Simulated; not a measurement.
# RhCe2In8, PBE: a self-consistent calculation at fixed positions

Program: an electronic-structure code (development build), plane waves with its own PAW datasets. The cell matches entry 4000239 of the Crystallography Open Database, at 1.042 times its volume per atom.

## Input

Lengths are in Å, energies in eV and positions fractional. Keys for the starting density, mixing and convergence are left out.

```yaml
crystal:
  lattice:
    - [4.731321, 0.0, 0.0]
    - [0.0, 4.731321, 0.0]
    - [0.0, 0.0, 12.415789]
  atoms:
    - { symbol: Rh, position: [0.0, 0.0, 0.0] }
    - { symbol: Ce, position: [0.0, 0.0, 0.30704] }
    - { symbol: Ce, position: [0.0, 0.0, 0.69296] }
    - { symbol: In, position: [0.5, 0.0, 0.5] }
    - { symbol: In, position: [0.0, 0.5, 0.5] }
    - { symbol: In, position: [0.5, 0.0, 0.11944] }
    - { symbol: In, position: [0.0, 0.5, 0.11944] }
    - { symbol: In, position: [0.5, 0.0, 0.88056] }
    - { symbol: In, position: [0.0, 0.5, 0.88056] }
    - { symbol: In, position: [0.5, 0.5, 0.30563] }
    - { symbol: In, position: [0.5, 0.5, 0.69437] }
kpoints:
  mp_grid: { grid: [4, 4, 2], shift: [0.5, 0.5, 0.5] }
magnetization:
  spin_polarized: false
scf:
  occupations: { method: fermi_dirac }
  lower_state_search: "off"
hamiltonian:
  pseudopotentials: { kind: paw }
  xc: pbe
basis:
  ecutwfc: 420
```

## Result

- Free energy: -64341.7718 eV per cell, -5849.2520 eV per atom (its zero depends on the PAW datasets)
- Energy extrapolated to zero smearing: -64341.5140 eV per cell
- Valence electrons: 145
- k-points at the start of the run: 3
- Spin: not polarised

Electrons near each atom are the smooth valence density's integral over a sphere (radii in Å: Rh 1.40, Ce 1.40, In 1.40). The spheres may overlap, only waves up to 11 Å⁻¹ are summed, and the values aren't ionic charges.

| Atom | Electrons |
|---|---|
| Rh 1 | 16.25 |
| Ce 2 | 9.34 |
| Ce 3 | 9.34 |
| In 4 | 11.43 |
| In 5 | 11.43 |
| In 6 | 11.49 |
| In 7 | 11.49 |
| In 8 | 11.49 |
| In 9 | 11.49 |
| In 10 | 11.44 |
| In 11 | 11.44 |

Long-wave Fourier components of the smooth valence density, as its integral over the cell times exp(-iG·r), in electrons:

| h k l | d, Å | Re | Im |
|---|---|---|---|
| 0 0 1 | 12.416 | 11.6 | 0.00 |
| 0 0 2 | 6.208 | 9.46 | 0.00 |
| 0 1 0 | 4.731 | 9.54 | 0.00 |
| 1 0 0 | 4.731 | 9.54 | 0.00 |
| 0 1 1 | 4.421 | 15.2 | 0.00 |
| 0 1 -1 | 4.421 | 15.2 | 0.00 |
| 1 0 1 | 4.421 | 15.2 | 0.00 |
| 1 0 -1 | 4.421 | 15.2 | 0.00 |
| 0 0 3 | 4.139 | -0.84 | 0.00 |
| 0 1 2 | 3.763 | 17.0 | 0.00 |
| 0 1 -2 | 3.763 | 17.0 | 0.00 |
| 1 0 2 | 3.763 | 17.0 | 0.00 |
| 1 0 -2 | 3.763 | 17.0 | 0.00 |
| 1 1 0 | 3.345 | -10.8 | 0.00 |

This state isn't known to be the ground state.
